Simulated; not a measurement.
# Dy2PtTe6, PBE: a self-consistent calculation at fixed positions

Program: an electronic-structure code (development build), plane waves with its own PAW datasets. The cell is a known structure type with other elements put in, at an estimated volume. It was generated, and needn't be a real material.

## Input

Lengths are in Å, energies in eV and positions fractional. Keys for the starting density, mixing and convergence are left out.

```yaml
crystal:
  lattice:
    - [0.0, 5.03284423, 5.03284423]
    - [5.03284423, 0.0, 5.03284423]
    - [5.03284423, 5.03284423, 0.0]
  atoms:
    - { symbol: Dy, position: [0.25, 0.25, 0.25], spin: 5.0 }
    - { symbol: Dy, position: [0.75, 0.75, 0.75], spin: 5.0 }
    - { symbol: Pt, position: [0.0, 0.0, 0.0] }
    - { symbol: Te, position: [0.76, 0.24, 0.24] }
    - { symbol: Te, position: [0.24, 0.76, 0.24] }
    - { symbol: Te, position: [0.24, 0.76, 0.76] }
    - { symbol: Te, position: [0.76, 0.24, 0.76] }
    - { symbol: Te, position: [0.24, 0.24, 0.76] }
    - { symbol: Te, position: [0.76, 0.76, 0.24] }
kpoints:
  mp_grid: { grid: [3, 3, 3], shift: [0.0, 0.0, 0.0] }
magnetization:
  spin_polarized: true
scf:
  occupations: { method: methfessel_paxton, width: 0.0287 }
hamiltonian:
  pseudopotentials: { kind: paw }
  xc: pbe
basis:
  ecutwfc: 420
```

## Result

- Free energy: -75615.3222 eV per cell, -8401.7025 eV per atom (its zero depends on the PAW datasets)
- Energy extrapolated to zero smearing: -75615.3223 eV per cell
- Valence electrons: 154
- k-points at the start of the run: 14 (the crystal's symmetry wasn't imposed)
- Spin: collinear
- Total spin moment of the cell: about 9.3 μB

Electrons near each atom are the smooth valence density's integral over a sphere (radii in Å: Dy 1.40, Pt 1.40, Te 1.40). The spheres may overlap, only waves up to 11 Å⁻¹ are summed, and the values aren't ionic charges. The spin moments are the program's own, from other spheres that don't overlap.

| Atom | Electrons | Spin moment, μB |
|---|---|---|
| Dy 1 | 17.65 | 4.50 |
| Dy 2 | 17.65 | 4.50 |
| Pt 3 | 18.05 | 0.01 |
| Te 4 | 14.25 | 0.02 |
| Te 5 | 14.25 | 0.02 |
| Te 6 | 14.25 | 0.02 |
| Te 7 | 14.25 | 0.02 |
| Te 8 | 14.25 | 0.02 |
| Te 9 | 14.25 | 0.02 |

Long-wave Fourier components of the smooth valence density, as its integral over the cell times exp(-iG·r), in electrons:

| h k l | d, Å | Re | Im |
|---|---|---|---|
| 0 0 1 | 5.811 | 20.6 | 0.00 |
| 0 1 0 | 5.811 | 20.6 | 0.00 |
| 1 0 0 | 5.811 | 20.6 | 0.00 |
| 1 1 1 | 5.811 | 20.6 | 0.00 |
| 0 1 1 | 5.033 | 8.17 | 0.00 |
| 1 0 1 | 5.033 | 8.17 | 0.00 |
| 1 1 0 | 5.033 | 8.17 | 0.00 |
| 0 1 -1 | 3.559 | 19.1 | 0.00 |
| 1 0 -1 | 3.559 | 19.1 | 0.00 |
| 1 1 2 | 3.559 | 19.1 | 0.00 |
| 1 2 1 | 3.559 | 19.1 | 0.00 |
| 1 -1 0 | 3.559 | 19.1 | 0.00 |
| 2 1 1 | 3.559 | 19.1 | 0.00 |
| 0 1 2 | 3.035 | 9.92 | 0.00 |

This state isn't known to be the ground state. An open f shell has many self-consistent states, and a run often ends in a higher one.
